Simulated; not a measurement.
# TlHgN3O6, a composed functional: a self-consistent calculation at fixed positions

Program: an electronic-structure code (development build), plane waves with its own PAW datasets. The cell matches entry 1010351 of the Crystallography Open Database, at 1.038 times its volume per atom.

## Input

Lengths are in Å, energies in eV and positions fractional. Keys for the starting density, mixing and convergence are left out.

```yaml
crystal:
  lattice:
    - [5.45213388, 0.0, 0.0]
    - [0.0, 5.45213388, 0.0]
    - [0.0, 0.0, 5.45213388]
  atoms:
    - { symbol: Tl, position: [0.0, 0.0, 0.0] }
    - { symbol: Hg, position: [0.5, 0.5, 0.5] }
    - { symbol: "N", position: [0.0, 0.5, 0.5] }
    - { symbol: "N", position: [0.5, 0.0, 0.5] }
    - { symbol: "N", position: [0.5, 0.5, 0.0] }
    - { symbol: O, position: [0.0, 0.24, 0.5] }
    - { symbol: O, position: [0.0, 0.76, 0.5] }
    - { symbol: O, position: [0.5, 0.0, 0.24] }
    - { symbol: O, position: [0.5, 0.0, 0.76] }
    - { symbol: O, position: [0.24, 0.5, 0.0] }
    - { symbol: O, position: [0.76, 0.5, 0.0] }
kpoints:
  mp_grid: { grid: [4, 4, 4], shift: [0.5, 0.5, 0.5] }
magnetization:
  spin_polarized: true
scf:
  occupations: { method: cold, width: 0.0247 }
hamiltonian:
  pseudopotentials: { kind: paw }
  xc:
    exchange: { pbe: { weight: 1.0, kappa: 1.217, mu: 0.1735 } }
    correlation: { pbe: 1.0 }
basis:
  ecutwfc: 420
```

## Result

- Free energy: -29625.3458 eV per cell, -2693.2133 eV per atom (its zero depends on the PAW datasets)
- Energy extrapolated to zero smearing: -29625.3465 eV per cell
- Valence electrons: 84
- k-points at the start of the run: 4
- Spin: collinear
- Total spin moment of the cell: about 4.0 μB

Electrons near each atom are the smooth valence density's integral over a sphere (radii in Å: Tl 1.40, Hg 1.40, N 1.02, O 0.95). The spheres may overlap, only waves up to 11 Å⁻¹ are summed, and the values aren't ionic charges. The spin moments are the program's own, from other spheres that don't overlap.

| Atom | Electrons | Spin moment, μB |
|---|---|---|
| Tl 1 | 11.09 | 0.01 |
| Hg 2 | 18.48 | -0.03 |
| N 3 | 4.99 | 0.45 |
| N 4 | 4.99 | 0.45 |
| N 5 | 4.99 | 0.45 |
| O 6 | 5.52 | 0.20 |
| O 7 | 5.52 | 0.20 |
| O 8 | 5.52 | 0.20 |
| O 9 | 5.52 | 0.20 |
| O 10 | 5.52 | 0.20 |
| O 11 | 5.52 | 0.20 |

Long-wave Fourier components of the smooth valence density, as its integral over the cell times exp(-iG·r), in electrons:

| h k l | d, Å | Re | Im |
|---|---|---|---|
| 0 0 1 | 5.452 | -10.3 | 0.00 |
| 0 1 0 | 5.452 | -10.3 | 0.00 |
| 1 0 0 | 5.452 | -10.3 | 0.00 |
| 0 1 1 | 3.855 | 9.95 | 0.00 |
| 0 1 -1 | 3.855 | 9.95 | 0.00 |
| 1 0 1 | 3.855 | 9.95 | 0.00 |
| 1 0 -1 | 3.855 | 9.95 | 0.00 |
| 1 1 0 | 3.855 | 9.95 | 0.00 |
| 1 -1 0 | 3.855 | 9.95 | 0.00 |
| 1 1 1 | 3.148 | 2.17 | 0.00 |
| 1 1 -1 | 3.148 | 2.17 | 0.00 |
| 1 -1 1 | 3.148 | 2.17 | 0.00 |
| 1 -1 -1 | 3.148 | 2.17 | 0.00 |
| 0 0 2 | 2.726 | 34.0 | 0.00 |

This state isn't known to be the ground state.
